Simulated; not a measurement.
# Eu2Pd4, PBE: a self-consistent calculation at fixed positions

Program: an electronic-structure code (development build), plane waves with its own PAW datasets. The cell is a known structure type with other elements put in, at an estimated volume. It was generated, and needn't be a real material.

## Input

Lengths are in Å, energies in eV and positions fractional. Keys for the starting density, mixing and convergence are left out.

```yaml
crystal:
  lattice:
    - [0.0, 3.57445152, 0.0]
    - [3.57445152, 0.0, 0.0]
    - [3.57445152, 3.57445152, -8.94591596]
  atoms:
    - { symbol: Eu, position: [0.0, 0.0, 0.0] }
    - { symbol: Eu, position: [0.0, 0.0, 0.5] }
    - { symbol: Pd, position: [0.326, 0.326, 0.174] }
    - { symbol: Pd, position: [0.326, 0.326, 0.674] }
    - { symbol: Pd, position: [0.674, 0.674, 0.326] }
    - { symbol: Pd, position: [0.674, 0.674, 0.826] }
kpoints:
  mp_grid: { grid: [5, 5, 2], shift: [0.5, 0.5, 0.0] }
magnetization:
  spin_polarized: true
scf:
  occupations: { method: fermi_dirac }
hamiltonian:
  pseudopotentials: { kind: paw }
  xc: pbe
basis:
  ecutwfc: 420
```

## Result

- Free energy: -45427.0591 eV per cell, -7571.1765 eV per atom (its zero depends on the PAW datasets)
- Energy extrapolated to zero smearing: -45426.8799 eV per cell
- Valence electrons: 106
- k-points at the start of the run: 18
- Spin: collinear
- Total spin moment of the cell: about 13.7 μB

Electrons near each atom are the smooth valence density's integral over a sphere (radii in Å: Eu 1.40, Pd 1.40). The spheres may overlap, only waves up to 11 Å⁻¹ are summed, and the values aren't ionic charges. The spin moments are the program's own, from other spheres that don't overlap.

| Atom | Electrons | Spin moment, μB |
|---|---|---|
| Eu 1 | 14.95 | 6.54 |
| Eu 2 | 14.95 | 6.54 |
| Pd 3 | 17.31 | 0.02 |
| Pd 4 | 17.31 | 0.02 |
| Pd 5 | 17.31 | 0.02 |
| Pd 6 | 17.31 | 0.02 |

Long-wave Fourier components of the smooth valence density, as its integral over the cell times exp(-iG·r), in electrons:

| h k l | d, Å | Re | Im |
|---|---|---|---|
| 0 0 2 | 4.473 | -8.47 | 0.00 |
| 0 1 0 | 3.319 | -2.09 | 0.00 |
| 0 1 2 | 3.319 | -2.09 | 0.00 |
| 1 0 0 | 3.319 | -2.09 | 0.00 |
| 1 0 2 | 3.319 | -2.09 | 0.00 |
| 1 1 2 | 2.527 | 56.2 | 0.00 |
| 1 -1 0 | 2.527 | 56.2 | 0.00 |
| 0 1 4 | 2.290 | 49.7 | 0.00 |
| 0 1 -2 | 2.290 | 49.7 | 0.00 |
| 1 0 4 | 2.290 | 49.7 | 0.00 |
| 1 0 -2 | 2.290 | 49.7 | 0.00 |
| 0 0 4 | 2.236 | 2.35 | 0.00 |
| 1 1 0 | 2.200 | -5.73 | 0.00 |
| 1 1 4 | 2.200 | -5.74 | 0.00 |

This state isn't known to be the ground state.
